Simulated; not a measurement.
# In4Sb4Ca2, a composed functional: a self-consistent calculation at fixed positions

Program: an electronic-structure code (development build), plane waves with its own PAW datasets. The cell is a known structure type with other elements put in, at an estimated volume, with no exact symmetry. It was generated, and needn't be a real material.

## Input

Lengths are in Å, energies in eV and positions fractional. Keys for the starting density, mixing and convergence are left out.

```yaml
crystal:
  lattice:
    - [4.40700731, -0.09750354, -0.10324302]
    - [-2.28794425, 3.91981558, 0.11687769]
    - [-0.44117699, 0.32199119, 18.48511012]
  atoms:
    - { symbol: In, position: [0.320222, 0.656871, 0.170988] }
    - { symbol: In, position: [0.647391, 0.328608, 0.671066] }
    - { symbol: In, position: [0.280429, 0.664663, 0.333315] }
    - { symbol: In, position: [0.619622, 0.278433, 0.819113] }
    - { symbol: Sb, position: [0.349124, 0.696658, 0.601212] }
    - { symbol: Sb, position: [0.611143, 0.310225, 0.102109] }
    - { symbol: Sb, position: [0.35808, 0.705927, 0.902052] }
    - { symbol: Sb, position: [0.638847, 0.272183, 0.39137] }
    - { symbol: Ca, position: [0.977446, 0.927124, 0.002213] }
    - { symbol: Ca, position: [0.032081, 0.039871, 0.503912] }
kpoints:
  mp_grid: { grid: [5, 5, 1], shift: [0.5, 0.5, 0.0] }
magnetization:
  spin_polarized: false
scf:
  occupations: { method: fermi_dirac }
  lower_state_search: "off"
hamiltonian:
  pseudopotentials: { kind: paw }
  xc:
    exchange: { pbe: { weight: 1.0, kappa: 0.499, mu: 0.1024 } }
    correlation: pbesol
basis:
  ecutwfc: 420
```

## Result

- Free energy: -51136.5115 eV per cell, -5113.6511 eV per atom (its zero depends on the PAW datasets)
- Energy extrapolated to zero smearing: -51136.4903 eV per cell
- Valence electrons: 132
- k-points at the start of the run: 13
- Spin: not polarised

Electrons near each atom are the smooth valence density's integral over a sphere (radii in Å: In 1.40, Sb 1.40, Ca 1.40). The spheres may overlap, only waves up to 11 Å⁻¹ are summed, and the values aren't ionic charges.

| Atom | Electrons |
|---|---|
| In 1 | 11.43 |
| In 2 | 11.48 |
| In 3 | 11.54 |
| In 4 | 11.44 |
| Sb 5 | 13.24 |
| Sb 6 | 13.25 |
| Sb 7 | 13.22 |
| Sb 8 | 13.30 |
| Ca 9 | 8.49 |
| Ca 10 | 8.44 |

Long-wave Fourier components of the smooth valence density, as its integral over the cell times exp(-iG·r), in electrons:

| h k l | d, Å | Re | Im |
|---|---|---|---|
| 0 0 1 | 18.462 | -0.43 | -0.23 |
| 0 0 2 | 9.231 | 6.86 | -1.13 |
| 0 0 3 | 6.154 | 2.61 | -1.59 |
| 0 0 4 | 4.616 | -39.2 | -2.25 |
| 1 -1 0 | 3.897 | -30.3 | -4.48 |
| 0 1 0 | 3.867 | -15.1 | -0.38 |
| 1 -1 -1 | 3.858 | -1.51 | -4.54 |
| 0 1 1 | 3.810 | 3.25 | 7.69 |
| 1 -1 1 | 3.769 | 8.21 | -1.35 |
| 0 1 -1 | 3.760 | -4.72 | 2.15 |
| 1 0 0 | 3.756 | -32.1 | -5.89 |
| 1 0 -1 | 3.698 | 4.83 | 5.35 |
| 0 0 5 | 3.692 | 2.49 | 6.70 |
| 1 -1 -2 | 3.666 | 19.0 | 7.81 |

This state isn't known to be the ground state.
